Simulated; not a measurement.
# K3Br3, r2SCAN: a self-consistent calculation at fixed positions

Program: an electronic-structure code (development build), plane waves with its own PAW datasets. The cell is strained, with displaced atoms. It was generated, and needn't be a real material.

## Input

Lengths are in Å, energies in eV and positions fractional. Keys for the starting density, mixing and convergence are left out.

```yaml
crystal:
  lattice:
    - [2.369559, 4.037436, -0.018701]
    - [-4.681236, -0.03343, 0.056093]
    - [-0.154139, 0.029653, 12.55064]
  atoms:
    - { symbol: K, position: [0.98839, 0.96074, 0.43727] }
    - { symbol: K, position: [0.948488, 0.983783, 0.768278] }
    - { symbol: K, position: [0.002517, 0.008472, 0.085396] }
    - { symbol: Br, position: [0.642304, 0.263267, 0.606923] }
    - { symbol: Br, position: [0.709721, 0.297973, 0.936411] }
    - { symbol: Br, position: [0.643213, 0.313581, 0.262734] }
kpoints:
  mp_grid: { grid: [5, 5, 2], shift: [0.0, 0.0, 0.0] }
magnetization:
  spin_polarized: false
scf:
  occupations: { method: fermi_dirac }
  lower_state_search: "off"
hamiltonian:
  pseudopotentials: { kind: paw }
  xc: r2scan
basis:
  ecutwfc: 500
```

## Result

- Free energy: -13017.3792 eV per cell, -2169.5632 eV per atom (its zero depends on the PAW datasets)
- Energy extrapolated to zero smearing: -13017.3792 eV per cell
- Valence electrons: 48
- k-points at the start of the run: 26
- Spin: not polarised

Electrons near each atom are the smooth valence density's integral over a sphere (radii in Å: K 1.40, Br 1.40). The spheres may overlap, only waves up to 11 Å⁻¹ are summed, and the values aren't ionic charges.

| Atom | Electrons |
|---|---|
| K 1 | 7.80 |
| K 2 | 7.82 |
| K 3 | 7.82 |
| Br 4 | 6.11 |
| Br 5 | 6.13 |
| Br 6 | 6.10 |

Long-wave Fourier components of the smooth valence density, as its integral over the cell times exp(-iG·r), in electrons:

| h k l | d, Å | Re | Im |
|---|---|---|---|
| 0 0 1 | 12.548 | 0.83 | 0.90 |
| 0 0 2 | 6.274 | 1.13 | -0.16 |
| 0 0 3 | 4.183 | -0.01 | -5.18 |
| 1 -1 0 | 4.070 | 9.31 | -8.91 |
| 1 0 0 | 4.020 | 11.7 | 13.6 |
| 0 1 0 | 4.019 | 15.1 | -11.0 |
| 1 -1 -1 | 3.893 | 2.26 | 2.69 |
| 0 1 1 | 3.854 | -0.17 | -0.11 |
| 1 -1 1 | 3.851 | -3.02 | 1.04 |
| 1 0 1 | 3.834 | -0.55 | 1.51 |
| 1 0 -1 | 3.823 | 3.75 | -0.20 |
| 0 1 -1 | 3.802 | -0.38 | -3.24 |
| 1 -1 -2 | 3.444 | 0.18 | -0.84 |
| 0 1 2 | 3.421 | -0.20 | -0.18 |

This state isn't known to be the ground state.
